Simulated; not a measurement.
# Hg4Au2Cl2, HSE06: a self-consistent calculation at fixed positions

Program: an electronic-structure code (development build), plane waves with its own PAW datasets. The cell is a known structure type with other elements put in, at an estimated volume. It was generated, and needn't be a real material.

## Input

Lengths are in Å, energies in eV and positions fractional. Keys for the starting density, mixing and convergence are left out.

```yaml
crystal:
  lattice:
    - [3.859369, 0.0, 0.0]
    - [1.929685, -5.69641, 0.0]
    - [0.0, 0.0, -8.42245]
  atoms:
    - { symbol: Hg, position: [0.61077, 0.77846, 0.94839] }
    - { symbol: Hg, position: [0.38923, 0.22154, 0.44839] }
    - { symbol: Hg, position: [0.38923, 0.22154, 0.05161] }
    - { symbol: Hg, position: [0.61077, 0.77846, 0.55161] }
    - { symbol: Au, position: [0.08659, 0.82682, 0.75] }
    - { symbol: Au, position: [0.91341, 0.17318, 0.25] }
    - { symbol: Cl, position: [0.8391, 0.3218, 0.75] }
    - { symbol: Cl, position: [0.1609, 0.6782, 0.25] }
kpoints:
  mp_grid: { grid: [3, 2, 1], shift: [0, 0, 0] }
magnetization:
  spin_polarized: false
scf:
  occupations: { method: fermi_dirac }
hamiltonian:
  pseudopotentials: { kind: paw }
  xc: hse06
basis:
  ecutwfc: 420
```

## Result

The hybrid ran on the mesh above. Its free energy and density were then corrected to a 5×3×2 mesh, by adding the change that a PBE run showed between the two meshes.

- Free energy: -83730.0086 eV per cell, -10466.2511 eV per atom (its zero depends on the PAW datasets)
- Valence electrons: 132
- k-points at the start of the run: 4
- Spin: not polarised

Electrons near each atom are the smooth valence density's integral over a sphere (radii in Å: Hg 1.40, Au 1.40, Cl 1.28). The spheres may overlap, only waves up to 11 Å⁻¹ are summed, and the values aren't ionic charges.

| Atom | Electrons |
|---|---|
| Hg 1 | 18.67 |
| Hg 2 | 18.67 |
| Hg 3 | 18.67 |
| Hg 4 | 18.67 |
| Au 5 | 18.05 |
| Au 6 | 18.05 |
| Cl 7 | 6.16 |
| Cl 8 | 6.16 |

Long-wave Fourier components of the smooth valence density, as its integral over the cell times exp(-iG·r), in electrons:

| h k l | d, Å | Re | Im |
|---|---|---|---|
| 0 1 0 | 5.696 | 22.5 | 0.00 |
| 0 1 1 | 4.718 | -38.2 | 0.00 |
| 0 1 -1 | 4.718 | 38.2 | 0.00 |
| 0 0 2 | 4.211 | 9.72 | 0.00 |
| 1 0 0 | 3.655 | -16.1 | 0.00 |
| 1 1 0 | 3.655 | -16.1 | 0.00 |
| 0 1 2 | 3.386 | -0.38 | 0.00 |
| 0 1 -2 | 3.386 | -0.38 | 0.00 |
| 1 0 1 | 3.353 | -4.67 | 0.00 |
| 1 0 -1 | 3.353 | 4.67 | 0.00 |
| 1 1 1 | 3.353 | 4.67 | 0.00 |
| 1 1 -1 | 3.353 | -4.67 | 0.00 |
| 0 2 0 | 2.848 | -61.6 | 0.00 |
| 1 0 2 | 2.760 | -50.2 | 0.00 |

This state isn't known to be the ground state.
